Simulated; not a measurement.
# Bi3Se4, PBE: a self-consistent calculation at fixed positions

Program: an electronic-structure code (development build), plane waves with its own PAW datasets. The system is an isolated atom, molecule or cluster in a periodic box.

## Input

Lengths are in Å, energies in eV and positions fractional. Keys for the starting density, mixing and convergence are left out.

```yaml
crystal:
  lattice:
    - [16.808475, 0.0, 0.0]
    - [0.0, 16.808475, 0.0]
    - [0.0, 0.0, 16.808475]
  atoms:
    - { symbol: Bi, position: [0.38344948, 0.567290581, 0.40743929] }
    - { symbol: Se, position: [0.5, 0.5, 0.5] }
    - { symbol: Bi, position: [0.5, 0.365418839, 0.40743929] }
    - { symbol: Se, position: [0.38344948, 0.432709419, 0.645914908] }
    - { symbol: Bi, position: [0.61655052, 0.567290581, 0.40743929] }
    - { symbol: Se, position: [0.5, 0.634581161, 0.645914908] }
    - { symbol: Se, position: [0.61655052, 0.432709419, 0.645914908] }
kpoints:
  mp_grid: { grid: [1, 1, 1], shift: [0.0, 0.0, 0.0] }
magnetization:
  spin_polarized: true
scf:
  occupations: { method: fermi_dirac }
hamiltonian:
  pseudopotentials: { kind: paw }
  xc: pbe
basis:
  ecutwfc: 420
```

## Result

- Free energy: -59055.7643 eV per cell, -8436.5378 eV per atom (its zero depends on the PAW datasets)
- Energy extrapolated to zero smearing: -59055.5784 eV per cell
- Valence electrons: 109
- k-points at the start of the run: 1 (the crystal's symmetry wasn't imposed)
- Spin: collinear
- Total spin moment of the cell: about 5.0 μB

Electrons near each atom are the smooth valence density's integral over a sphere (radii in Å: Bi 1.40, Se 1.40). The spheres may overlap, only waves up to 11 Å⁻¹ are summed, and the values aren't ionic charges. The spin moments are the program's own, from other spheres that don't overlap.

| Atom | Electrons | Spin moment, μB |
|---|---|---|
| Bi 1 | 12.65 | -0.01 |
| Se 2 | 14.83 | 0.01 |
| Bi 3 | 12.65 | 0.27 |
| Se 4 | 14.51 | 1.36 |
| Bi 5 | 12.65 | -0.26 |
| Se 6 | 14.51 | 1.33 |
| Se 7 | 14.51 | 1.35 |

Long-wave Fourier components of the smooth valence density, as its integral over the cell times exp(-iG·r), in electrons:

| h k l | d, Å | Re | Im |
|---|---|---|---|
| 0 0 1 | 16.808 | -81.0 | 13.9 |
| 0 1 0 | 16.808 | -91.4 | -0.13 |
| 1 0 0 | 16.808 | -91.4 | 0.00 |
| 0 1 1 | 11.885 | 70.0 | -11.6 |
| 0 1 -1 | 11.885 | 67.2 | 11.3 |
| 1 0 1 | 11.885 | 68.6 | -11.5 |
| 1 0 -1 | 11.885 | 68.6 | 11.5 |
| 1 1 0 | 11.885 | 75.8 | -0.26 |
| 1 -1 0 | 11.885 | 75.8 | 0.27 |
| 1 1 1 | 9.704 | -54.8 | 8.99 |
| 1 1 -1 | 9.704 | -60.2 | -9.51 |
| 1 -1 1 | 9.704 | -60.2 | 9.50 |
| 1 -1 -1 | 9.704 | -54.9 | -8.99 |
| 0 0 2 | 8.404 | 19.2 | -6.85 |

This state isn't known to be the ground state.
